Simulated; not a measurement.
# Se6Tl6Si2, PBE: a self-consistent calculation at fixed positions

Program: an electronic-structure code (development build), plane waves with its own PAW datasets. The cell is a known structure type with other elements put in, at an estimated volume. It was generated, and needn't be a real material.

## Input

Lengths are in Å, energies in eV and positions fractional. Keys for the starting density, mixing and convergence are left out.

```yaml
crystal:
  lattice:
    - [5.666923, 0.0, 0.0]
    - [0.0, 10.096159, 0.0]
    - [-0.984841, 0.0, 6.893951]
  atoms:
    - { symbol: Se, position: [0.6772, 0.25, 0.4384] }
    - { symbol: Se, position: [0.3228, 0.75, 0.5616] }
    - { symbol: Tl, position: [0.7298, 0.5553, 0.329] }
    - { symbol: Tl, position: [0.2702, 0.0553, 0.671] }
    - { symbol: Tl, position: [0.2702, 0.4447, 0.671] }
    - { symbol: Tl, position: [0.7298, 0.9447, 0.329] }
    - { symbol: Si, position: [0.396, 0.25, 0.254] }
    - { symbol: Si, position: [0.604, 0.75, 0.746] }
    - { symbol: Se, position: [0.2461, 0.0858, 0.1722] }
    - { symbol: Se, position: [0.7539, 0.5858, 0.8278] }
    - { symbol: Se, position: [0.7539, 0.9142, 0.8278] }
    - { symbol: Se, position: [0.2461, 0.4142, 0.1722] }
    - { symbol: Tl, position: [0.8232, 0.25, 0.9746] }
    - { symbol: Tl, position: [0.1768, 0.75, 0.0254] }
kpoints:
  mp_grid: { grid: [3, 2, 3], shift: [0.0, 0.0, 0.5] }
magnetization:
  spin_polarized: false
scf:
  occupations: { method: fermi_dirac }
  lower_state_search: "off"
hamiltonian:
  pseudopotentials: { kind: paw }
  xc: pbe
basis:
  ecutwfc: 420
```

## Result

- Free energy: -102747.6175 eV per cell, -7339.1155 eV per atom (its zero depends on the PAW datasets)
- Energy extrapolated to zero smearing: -102747.5310 eV per cell
- Valence electrons: 182
- k-points at the start of the run: 10
- Spin: not polarised

Electrons near each atom are the smooth valence density's integral over a sphere (radii in Å: Se 1.40, Tl 1.40, Si 1.40). The spheres may overlap, only waves up to 11 Å⁻¹ are summed, and the values aren't ionic charges.

| Atom | Electrons |
|---|---|
| Se 1 | 15.40 |
| Se 2 | 15.40 |
| Tl 3 | 11.17 |
| Tl 4 | 11.17 |
| Tl 5 | 11.17 |
| Tl 6 | 11.17 |
| Si 7 | 5.57 |
| Si 8 | 5.57 |
| Se 9 | 15.41 |
| Se 10 | 15.41 |
| Se 11 | 15.41 |
| Se 12 | 15.41 |
| Tl 13 | 11.18 |
| Tl 14 | 11.18 |

Long-wave Fourier components of the smooth valence density, as its integral over the cell times exp(-iG·r), in electrons:

| h k l | d, Å | Re | Im |
|---|---|---|---|
| 0 0 1 | 6.894 | 1.00 | 0.00 |
| 0 1 1 | 5.693 | -26.0 | 0.00 |
| 0 1 -1 | 5.693 | 26.0 | 0.00 |
| 1 0 0 | 5.610 | -11.5 | 0.00 |
| 0 2 0 | 5.048 | 4.19 | 0.00 |
| 1 1 0 | 4.904 | -2.16 | 0.00 |
| 1 -1 0 | 4.904 | 2.16 | 0.00 |
| 1 0 -1 | 4.688 | 32.8 | 0.00 |
| 1 1 -1 | 4.252 | -19.0 | 0.00 |
| 1 -1 -1 | 4.252 | 19.0 | 0.00 |
| 1 0 1 | 4.078 | 10.9 | 0.00 |
| 0 2 1 | 4.073 | 4.40 | 0.00 |
| 0 2 -1 | 4.073 | 4.40 | 0.00 |
| 1 1 1 | 3.781 | -5.80 | 0.00 |

This state isn't known to be the ground state.
